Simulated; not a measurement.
# Pd4Mg3, r2SCAN +U: a self-consistent calculation at fixed positions

Program: an electronic-structure code (development build), plane waves with its own PAW datasets. The cell is a crystal's, with a point defect. It was generated, and needn't be a real material.

## Input

Lengths are in Å, energies in eV and positions fractional. Keys for the starting density, mixing and convergence are left out.

```yaml
crystal:
  lattice:
    - [6.569844, 3.27928, -0.182817]
    - [0.036929, 6.484704, -0.114133]
    - [3.166706, -0.080451, 5.427522]
  atoms:
    - { symbol: Pd, position: [0.972715, 0.960787, 0.978962] }
    - { symbol: Pd, position: [0.036815, 0.503156, 0.984725] }
    - { symbol: Pd, position: [0.486148, 0.256004, 0.011961] }
    - { symbol: Pd, position: [0.564087, 0.75618, 0.912659] }
    - { symbol: Mg, position: [0.008624, 0.232392, 0.479803] }
    - { symbol: Mg, position: [0.506225, 0.97557, 0.476271] }
    - { symbol: Mg, position: [0.474812, 0.52132, 0.506461] }
kpoints:
  mp_grid: { grid: [3, 3, 4], shift: [0.5, 0.5, 0.0] }
magnetization:
  spin_polarized: false
scf:
  occupations: { method: fermi_dirac }
  lower_state_search: "off"
hamiltonian:
  pseudopotentials: { kind: paw }
  xc: r2scan
  hubbard:
    projectors: all-electron-ortho-atomic
    sites: [{ species: Pd, l: d, u: 1.79, j: 0.95 }]
basis:
  ecutwfc: 500
```

## Result

- Free energy: -33715.2796 eV per cell, -4816.4685 eV per atom (its zero depends on the PAW datasets)
- Energy extrapolated to zero smearing: -33715.2054 eV per cell
- Valence electrons: 102
- k-points at the start of the run: 19
- Spin: not polarised

Electrons near each atom are the smooth valence density's integral over a sphere (radii in Å: Pd 1.40, Mg 1.40). The spheres may overlap, only waves up to 11 Å⁻¹ are summed, and the values aren't ionic charges.

| Atom | Electrons |
|---|---|
| Pd 1 | 16.94 |
| Pd 2 | 16.96 |
| Pd 3 | 16.94 |
| Pd 4 | 16.93 |
| Mg 5 | 8.50 |
| Mg 6 | 8.57 |
| Mg 7 | 8.56 |

Eigenvalues of the Hubbard occupation matrices (for one spin):

- Pd 1 4d: 0.95 0.97 0.97 0.97 0.98
- Pd 2 4d: 0.95 0.96 0.97 0.98 0.98
- Pd 3 4d: 0.95 0.96 0.97 0.98 0.99
- Pd 4 4d: 0.96 0.97 0.97 0.98 0.99

Long-wave Fourier components of the smooth valence density, as its integral over the cell times exp(-iG·r), in electrons:

| h k l | d, Å | Re | Im |
|---|---|---|---|
| 1 0 0 | 5.720 | -7.93 | 2.41 |
| 1 1 0 | 5.707 | -7.94 | 2.49 |
| 0 1 0 | 5.574 | 0.46 | -1.87 |
| 1 0 1 | 5.529 | 7.83 | 1.42 |
| 0 0 1 | 5.485 | 34.9 | 8.65 |
| 0 1 -1 | 4.569 | 8.95 | 8.26 |
| 1 1 1 | 4.455 | -1.70 | 20.2 |
| 1 1 -1 | 3.592 | -11.9 | 20.9 |
| 2 1 1 | 3.559 | 1.47 | 19.8 |
| 1 -1 1 | 3.549 | -1.83 | -7.51 |
| 0 1 1 | 3.472 | -10.2 | 5.85 |
| 2 1 0 | 3.327 | 10.6 | 0.85 |
| 2 0 1 | 3.274 | 25.7 | -3.32 |
| 1 -1 0 | 3.248 | 7.17 | 11.4 |

This state isn't known to be the ground state.
